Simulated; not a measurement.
# Pd3Cr3Te3, a composed functional: a self-consistent calculation at fixed positions

Program: an electronic-structure code (development build), plane waves with its own PAW datasets. The cell is a known structure type with other elements put in, at an estimated volume. It was generated, and needn't be a real material.

## Input

Lengths are in Å, energies in eV and positions fractional. Keys for the starting density, mixing and convergence are left out.

```yaml
crystal:
  lattice:
    - [6.979818, 0.0, 0.0]
    - [-3.489909, 6.044704, 0.0]
    - [0.0, 0.0, 4.065]
  atoms:
    - { symbol: Pd, position: [0.261, 0.0, 0.0] }
    - { symbol: Pd, position: [0.739, 0.739, 0.0] }
    - { symbol: Pd, position: [0.0, 0.261, 0.0] }
    - { symbol: Cr, position: [0.588, 0.0, 0.5] }
    - { symbol: Cr, position: [0.412, 0.412, 0.5] }
    - { symbol: Cr, position: [0.0, 0.588, 0.5] }
    - { symbol: Te, position: [0.0, 0.0, 0.5] }
    - { symbol: Te, position: [0.3333, 0.6667, 0.0] }
    - { symbol: Te, position: [0.6667, 0.3333, 0.0] }
kpoints:
  mp_grid: { grid: [3, 3, 5], shift: [0.0, 0.0, 0.0] }
magnetization:
  spin_polarized: false
scf:
  occupations: { method: fermi_dirac }
  lower_state_search: "off"
hamiltonian:
  pseudopotentials: { kind: paw }
  xc: { exchange: { rpw86: 0.35, rpbe: 0.65 }, correlation: vwn5 }
basis:
  ecutwfc: 420
```

## Result

- Free energy: -52566.3573 eV per cell, -5840.7064 eV per atom (its zero depends on the PAW datasets)
- Energy extrapolated to zero smearing: -52566.0732 eV per cell
- Valence electrons: 144
- k-points at the start of the run: 12
- Spin: not polarised

Electrons near each atom are the smooth valence density's integral over a sphere (radii in Å: Pd 1.40, Cr 1.40, Te 1.40). The spheres may overlap, only waves up to 11 Å⁻¹ are summed, and the values aren't ionic charges.

| Atom | Electrons |
|---|---|
| Pd 1 | 17.43 |
| Pd 2 | 17.44 |
| Pd 3 | 17.43 |
| Cr 4 | 12.99 |
| Cr 5 | 12.99 |
| Cr 6 | 12.99 |
| Te 7 | 14.28 |
| Te 8 | 14.30 |
| Te 9 | 14.30 |

Long-wave Fourier components of the smooth valence density, as its integral over the cell times exp(-iG·r), in electrons:

| h k l | d, Å | Re | Im |
|---|---|---|---|
| 0 1 0 | 6.045 | 5.06 | 0.00 |
| 1 0 0 | 6.045 | 5.06 | 0.00 |
| 1 -1 0 | 6.045 | 5.04 | 0.00 |
| 0 0 1 | 4.065 | 20.7 | 0.00 |
| 1 1 0 | 3.490 | 4.08 | -7.76 |
| 1 -2 0 | 3.490 | 4.08 | -7.76 |
| 2 -1 0 | 3.490 | 4.08 | 7.76 |
| 0 1 1 | 3.373 | -2.57 | 0.00 |
| 0 1 -1 | 3.373 | -2.57 | 0.00 |
| 1 0 1 | 3.373 | -2.57 | 0.00 |
| 1 0 -1 | 3.373 | -2.57 | 0.00 |
| 1 -1 1 | 3.373 | -2.58 | 0.00 |
| 1 -1 -1 | 3.373 | -2.58 | 0.00 |
| 0 2 0 | 3.022 | 6.32 | 0.00 |

This state isn't known to be the ground state.
